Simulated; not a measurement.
# Br4Rb2I2PdS, a composed functional: a self-consistent calculation at fixed positions

Program: an electronic-structure code (development build), plane waves with its own PAW datasets. The cell is a crystal's, with a point defect. It was generated, and needn't be a real material.

## Input

Lengths are in Å, energies in eV and positions fractional. Keys for the starting density, mixing and convergence are left out.

```yaml
crystal:
  lattice:
    - [-4.340109, 4.30388, 4.660865]
    - [4.31375, -4.226742, 4.5644]
    - [4.383464, 4.270097, -4.588968]
  atoms:
    - { symbol: Br, position: [0.212984, 0.227262, 0.42504] }
    - { symbol: Br, position: [0.202277, 0.806711, 0.987677] }
    - { symbol: Br, position: [0.82783, 0.825019, 0.622285] }
    - { symbol: Br, position: [0.795108, 0.213303, 0.017344] }
    - { symbol: Rb, position: [0.251598, 0.741147, 0.48769] }
    - { symbol: Rb, position: [0.755179, 0.271592, 0.480015] }
    - { symbol: I, position: [0.362237, 0.364118, 0.023524] }
    - { symbol: I, position: [0.659227, 0.66008, 0.01626] }
    - { symbol: Pd, position: [0.017382, 0.01604, 0.990126] }
    - { symbol: S, position: [0.040218, 0.418065, 0.961817] }
kpoints:
  mp_grid: { grid: [2, 2, 2], shift: [0, 0, 0] }
magnetization:
  spin_polarized: false
scf:
  occupations: { method: gaussian, width: 0.2693 }
hamiltonian:
  pseudopotentials: { kind: paw }
  xc:
    exchange: pbe
    correlation: pbe
    exx: { coeff: 0.387, omega: 0.278 }
basis:
  ecutwfc: 420
```

## Result

The hybrid ran on the mesh above. Its free energy and density were then corrected to a 3×3×3 mesh, by adding the change that a PBE run showed between the two meshes.

- Free energy: -40611.4592 eV per cell, -4061.1459 eV per atom (its zero depends on the PAW datasets)
- Valence electrons: 104
- k-points at the start of the run: 8
- Spin: not polarised

Electrons near each atom are the smooth valence density's integral over a sphere (radii in Å: Br 1.40, Rb 1.40, I 1.40, Pd 1.40, S 1.32). The spheres may overlap, only waves up to 11 Å⁻¹ are summed, and the values aren't ionic charges.

| Atom | Electrons |
|---|---|
| Br 1 | 6.07 |
| Br 2 | 6.15 |
| Br 3 | 6.25 |
| Br 4 | 6.13 |
| Rb 5 | 7.43 |
| Rb 6 | 7.45 |
| I 7 | 15.04 |
| I 8 | 15.09 |
| Pd 9 | 17.38 |
| S 10 | 5.22 |

Long-wave Fourier components of the smooth valence density, as its integral over the cell times exp(-iG·r), in electrons:

| h k l | d, Å | Re | Im |
|---|---|---|---|
| 1 0 -1 | 6.346 | 7.91 | -5.81 |
| 1 0 0 | 6.333 | 10.8 | -2.33 |
| 0 1 0 | 6.309 | -0.57 | -3.30 |
| 0 1 -1 | 6.228 | 3.50 | -5.01 |
| 0 0 1 | 6.136 | 37.8 | -1.74 |
| 1 -1 0 | 6.075 | 29.9 | 2.97 |
| 1 1 -1 | 4.612 | 8.75 | -3.87 |
| 1 -1 -1 | 4.348 | 33.5 | 2.61 |
| 1 -1 1 | 4.286 | 33.5 | 1.54 |
| 2 0 -1 | 3.702 | 19.2 | -8.67 |
| 1 1 0 | 3.701 | 15.1 | -2.11 |
| 1 1 -2 | 3.673 | 12.3 | -7.47 |
| 0 2 -1 | 3.645 | 19.5 | -3.43 |
| 0 1 1 | 3.591 | -6.74 | 2.15 |

This state isn't known to be the ground state.
